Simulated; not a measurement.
# Be6Ga2Sb2, r2SCAN: a self-consistent calculation at fixed positions

Program: an electronic-structure code (development build), plane waves with its own PAW datasets. The cell is a known structure type with other elements put in, then strained and with its atoms displaced. It was generated, and needn't be a real material.

## Input

Lengths are in Å, energies in eV and positions fractional. Keys for the starting density, mixing and convergence are left out.

```yaml
crystal:
  lattice:
    - [1.66976, 2.901126, -0.028861]
    - [-1.702725, 2.920159, 0.004178]
    - [-0.120168, -0.051833, 11.89136]
  atoms:
    - { symbol: Be, position: [0.324864, 0.345664, 0.081529] }
    - { symbol: Be, position: [0.668655, 0.669376, 0.585174] }
    - { symbol: Be, position: [0.32419, 0.333529, 0.411344] }
    - { symbol: Be, position: [0.658711, 0.663815, 0.91069] }
    - { symbol: Be, position: [0.000757, 0.996384, 0.249823] }
    - { symbol: Be, position: [0.99594, 0.993953, 0.749101] }
    - { symbol: Ga, position: [0.331054, 0.332417, 0.247486] }
    - { symbol: Ga, position: [0.66395, 0.666958, 0.75065] }
    - { symbol: Sb, position: [0.98406, 0.001021, 0.001211] }
    - { symbol: Sb, position: [0.012649, 0.999476, 0.502296] }
kpoints:
  mp_grid: { grid: [6, 6, 2], shift: [0.5, 0.0, 0.0] }
magnetization:
  spin_polarized: false
scf:
  occupations: { method: fermi_dirac }
  lower_state_search: "off"
hamiltonian:
  pseudopotentials: { kind: paw }
  xc: r2scan
basis:
  ecutwfc: 500
```

## Result

- Free energy: -21123.4817 eV per cell, -2112.3482 eV per atom (its zero depends on the PAW datasets)
- Energy extrapolated to zero smearing: -21123.4247 eV per cell
- Valence electrons: 68
- k-points at the start of the run: 36
- Spin: not polarised

Electrons near each atom are the smooth valence density's integral over a sphere (radii in Å: Be 1.31, Ga 1.40, Sb 1.40). The spheres may overlap, only waves up to 11 Å⁻¹ are summed, and the values aren't ionic charges.

| Atom | Electrons |
|---|---|
| Be 1 | 2.94 |
| Be 2 | 2.91 |
| Be 3 | 2.77 |
| Be 4 | 2.85 |
| Be 5 | 2.71 |
| Be 6 | 2.73 |
| Ga 7 | 13.08 |
| Ga 8 | 13.11 |
| Sb 9 | 13.92 |
| Sb 10 | 13.91 |

Long-wave Fourier components of the smooth valence density, as its integral over the cell times exp(-iG·r), in electrons:

| h k l | d, Å | Re | Im |
|---|---|---|---|
| 0 0 1 | 11.889 | 0.26 | 0.14 |
| 0 0 2 | 5.945 | 1.97 | -0.77 |
| 0 0 3 | 3.963 | -0.55 | 0.20 |
| 0 0 4 | 2.972 | 35.6 | -0.49 |
| 0 1 0 | 2.932 | 8.38 | 0.03 |
| 1 1 0 | 2.910 | 8.19 | 0.02 |
| 1 0 0 | 2.903 | 8.16 | 0.00 |
| 0 1 1 | 2.856 | -16.6 | -0.16 |
| 0 1 -1 | 2.838 | 16.2 | -0.24 |
| 1 0 -1 | 2.834 | 16.2 | 1.62 |
| 1 1 -1 | 2.833 | -16.3 | 1.26 |
| 1 1 1 | 2.821 | 16.2 | 1.92 |
| 1 0 1 | 2.807 | -16.3 | 1.15 |
| 0 1 2 | 2.643 | 22.9 | -0.30 |

This state isn't known to be the ground state.
